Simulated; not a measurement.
# I2Ag2O8H2, r2SCAN: a self-consistent calculation at fixed positions

Program: an electronic-structure code (development build), plane waves with its own PAW datasets. The cell is a known structure type with other elements put in, at an estimated volume. It was generated, and needn't be a real material.

## Input

Lengths are in Å, energies in eV and positions fractional. Keys for the starting density, mixing and convergence are left out.

```yaml
crystal:
  lattice:
    - [4.759279, 0.0, 0.0]
    - [2.379639, -5.718828, 0.0]
    - [0.002137, 0.0, -6.442586]
  atoms:
    - { symbol: I, position: [0.77094, 0.38992, 0.6449] }
    - { symbol: I, position: [0.16086, 0.61008, 0.1449] }
    - { symbol: Ag, position: [0.4641, 0.0024, 0.8962] }
    - { symbol: Ag, position: [0.4665, 0.9976, 0.3962] }
    - { symbol: O, position: [0.7014, 0.1132, 0.6455] }
    - { symbol: O, position: [0.8146, 0.8868, 0.1455] }
    - { symbol: O, position: [0.0416, 0.3128, 0.4301] }
    - { symbol: O, position: [0.3544, 0.6872, 0.9301] }
    - { symbol: O, position: [0.5753, 0.3174, 0.4285] }
    - { symbol: O, position: [0.8927, 0.6826, 0.9285] }
    - { symbol: O, position: [0.2081, 0.1758, 0.1468] }
    - { symbol: O, position: [0.3839, 0.8242, 0.6468] }
    - { symbol: H, position: [0.035, 0.33, 0.14] }
    - { symbol: H, position: [0.365, 0.67, 0.64] }
kpoints:
  mp_grid: { grid: [4, 3, 3], shift: [0.0, 0.0, 0.5] }
magnetization:
  spin_polarized: false
scf:
  occupations: { method: fermi_dirac }
  lower_state_search: "off"
hamiltonian:
  pseudopotentials: { kind: paw }
  xc: r2scan
basis:
  ecutwfc: 500
```

## Result

- Free energy: -34815.7753 eV per cell, -2486.8411 eV per atom (its zero depends on the PAW datasets)
- Energy extrapolated to zero smearing: -34815.6665 eV per cell
- Valence electrons: 122
- k-points at the start of the run: 19
- Spin: not polarised

Electrons near each atom are the smooth valence density's integral over a sphere (radii in Å: I 1.40, Ag 1.40, O 0.95, H 0.66). The spheres may overlap, only waves up to 11 Å⁻¹ are summed, and the values aren't ionic charges.

| Atom | Electrons |
|---|---|
| I 1 | 15.97 |
| I 2 | 15.97 |
| Ag 3 | 18.27 |
| Ag 4 | 18.27 |
| O 5 | 5.71 |
| O 6 | 5.71 |
| O 7 | 5.75 |
| O 8 | 5.75 |
| O 9 | 5.74 |
| O 10 | 5.74 |
| O 11 | 5.84 |
| O 12 | 5.84 |
| H 13 | 1.03 |
| H 14 | 1.03 |

Long-wave Fourier components of the smooth valence density, as its integral over the cell times exp(-iG·r), in electrons:

| h k l | d, Å | Re | Im |
|---|---|---|---|
| 0 1 0 | 5.719 | 15.6 | 0.00 |
| 1 0 0 | 4.394 | -22.2 | -4.23 |
| 1 1 0 | 4.394 | -22.2 | -4.23 |
| 0 1 1 | 4.277 | 1.51 | 24.4 |
| 0 1 -1 | 4.277 | -1.51 | 24.4 |
| 1 0 1 | 3.631 | -7.75 | -26.0 |
| 1 1 1 | 3.631 | 7.75 | 26.0 |
| 1 0 -1 | 3.630 | 25.5 | -4.63 |
| 1 1 -1 | 3.630 | -25.5 | 4.63 |
| 0 0 2 | 3.221 | 8.41 | 0.84 |
| 1 -1 0 | 2.975 | -42.6 | -3.44 |
| 1 2 0 | 2.975 | -42.6 | -3.44 |
| 0 2 0 | 2.859 | 11.8 | 0.00 |
| 0 1 2 | 2.807 | 3.01 | 22.3 |

This state isn't known to be the ground state.
